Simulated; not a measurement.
# FeCl2, PBE: a self-consistent calculation at fixed positions

Program: an electronic-structure code (development build), plane waves with its own PAW datasets. The cell is a known structure type with other elements put in, at an estimated volume. It was generated, and needn't be a real material.

## Input

Lengths are in Å, energies in eV and positions fractional. Keys for the starting density, mixing and convergence are left out.

```yaml
crystal:
  lattice:
    - [3.667341, 0.0, 0.0]
    - [-1.83367, 3.176013, 0.0]
    - [0.0, 0.0, 6.050335]
  atoms:
    - { symbol: Fe, position: [0.0, 0.0, 0.0] }
    - { symbol: Cl, position: [0.33333, 0.66667, 0.25] }
    - { symbol: Cl, position: [0.66667, 0.33333, 0.75] }
kpoints:
  mp_grid: { grid: [6, 6, 3], shift: [0.0, 0.0, 0.5] }
magnetization:
  spin_polarized: false
scf:
  occupations: { method: cold, width: 0.0493 }
  lower_state_search: "off"
hamiltonian:
  pseudopotentials: { kind: paw }
  xc: pbe
basis:
  ecutwfc: 420
```

## Result

- Free energy: -6639.5984 eV per cell, -2213.1995 eV per atom (its zero depends on the PAW datasets)
- Energy extrapolated to zero smearing: -6639.5984 eV per cell
- Valence electrons: 30
- k-points at the start of the run: 17
- Spin: not polarised

Electrons near each atom are the smooth valence density's integral over a sphere (radii in Å: Fe 1.40, Cl 1.28). The spheres may overlap, only waves up to 11 Å⁻¹ are summed, and the values aren't ionic charges.

| Atom | Electrons |
|---|---|
| Fe 1 | 15.01 |
| Cl 2 | 6.11 |
| Cl 3 | 6.11 |

Long-wave Fourier components of the smooth valence density, as the integral over the cell of the density times exp(-iG·r), in electrons:

| h k l | d, Å | Re | Im |
|---|---|---|---|
| 0 0 1 | 6.050 | 14.4 | 0.00 |
| 0 1 0 | 3.176 | 7.97 | 0.00 |
| 1 -1 0 | 3.176 | 7.97 | 0.00 |
| 1 0 0 | 3.176 | 7.97 | 0.00 |
| 0 0 2 | 3.025 | 4.44 | 0.00 |
| 0 1 1 | 2.812 | 16.3 | 0.00 |
| 0 1 -1 | 2.812 | 5.49 | 0.00 |
| 1 0 1 | 2.812 | 5.49 | 0.00 |
| 1 0 -1 | 2.812 | 16.3 | 0.00 |
| 1 -1 1 | 2.812 | 16.3 | 0.00 |
| 1 -1 -1 | 2.812 | 5.49 | 0.00 |
| 0 1 2 | 2.191 | 11.0 | 0.00 |
| 0 1 -2 | 2.191 | 11.0 | 0.00 |
| 1 0 2 | 2.191 | 11.0 | 0.00 |

This state isn't known to be the ground state. Spin polarisation was switched off, and a magnetic state may lie much lower.
